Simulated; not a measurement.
# O2Fe2, PBE: a self-consistent calculation at fixed positions

Program: an electronic-structure code (development build), plane waves with its own PAW datasets. The cell is a known structure type with other elements put in, at an estimated volume. It was generated, and needn't be a real material.

## Input

Lengths are in Å, energies in eV and positions fractional. Keys for the starting density, mixing and convergence are left out.

```yaml
crystal:
  lattice:
    - [2.878436, 0.0, 0.0]
    - [0.0, 2.878436, 0.0]
    - [0.0, 0.0, 5.061092]
  atoms:
    - { symbol: O, position: [0.0, 0.0, 0.25] }
    - { symbol: O, position: [0.0, 0.0, 0.75] }
    - { symbol: Fe, position: [0.5, 0.0, 0.0], spin: 4, spin_axis: [0.60901, 0.43232, 0.66498] }
    - { symbol: Fe, position: [0.0, 0.5, 0.5], spin: 4, spin_axis: [-0.7715, -0.35055, 0.53095] }
kpoints:
  mp_grid: { grid: [6, 6, 4], shift: [0.5, 0.5, 0.5] }
magnetization:
  noncollinear: true
  spin_orbit: false
scf:
  occupations: { method: fermi_dirac }
hamiltonian:
  pseudopotentials: { kind: paw }
  xc: pbe
basis:
  ecutwfc: 420
```

## Result

- Free energy: -10094.6227 eV per cell, -2523.6557 eV per atom (its zero depends on the PAW datasets)
- Energy extrapolated to zero smearing: -10094.5540 eV per cell
- Valence electrons: 44
- k-points at the start of the run: 12
- Spin: spinor wavefunctions
- Total spin moment of the cell: about (0.0, 0.0, 0.0) μB

Electrons near each atom are the smooth valence density's integral over a sphere (radii in Å: O 0.95, Fe 1.40). The spheres may overlap, only waves up to 11 Å⁻¹ are summed, and the values aren't ionic charges. The spin moments are the program's own, under a smooth weight round each atom that overlaps its neighbours', so an atom can show some of a neighbour's spin and they needn't add up to the total.

| Atom | Electrons | Spin moment (x, y, z), μB |
|---|---|---|
| O 1 | 5.79 | 0.00, 0.00, 0.00 |
| O 2 | 5.79 | 0.00, 0.00, 0.00 |
| Fe 3 | 16.30 | 2.28, 1.29, 0.23 |
| Fe 4 | 16.30 | -2.28, -1.29, -0.22 |

Long-wave Fourier components of the smooth valence density, as its integral over the cell times exp(-iG·r), in electrons:

| h k l | d, Å | Re | Im |
|---|---|---|---|
| 0 1 0 | 2.878 | 8.50 | 0.00 |
| 1 0 0 | 2.878 | 8.50 | 0.00 |
| 0 0 2 | 2.530 | 12.7 | 0.00 |
| 0 1 1 | 2.502 | 20.2 | 0.00 |
| 0 1 -1 | 2.502 | 20.2 | 0.00 |
| 1 0 1 | 2.502 | -20.2 | 0.00 |
| 1 0 -1 | 2.502 | -20.2 | 0.00 |
| 1 1 0 | 2.035 | -10.9 | 0.00 |
| 1 -1 0 | 2.035 | -10.9 | 0.00 |
| 0 1 2 | 1.901 | -5.70 | 0.00 |
| 0 1 -2 | 1.901 | -5.70 | 0.00 |
| 1 0 2 | 1.901 | -5.70 | 0.00 |
| 1 0 -2 | 1.901 | -5.70 | 0.00 |
| 1 1 2 | 1.586 | -17.0 | 0.00 |

This state isn't known to be the ground state.
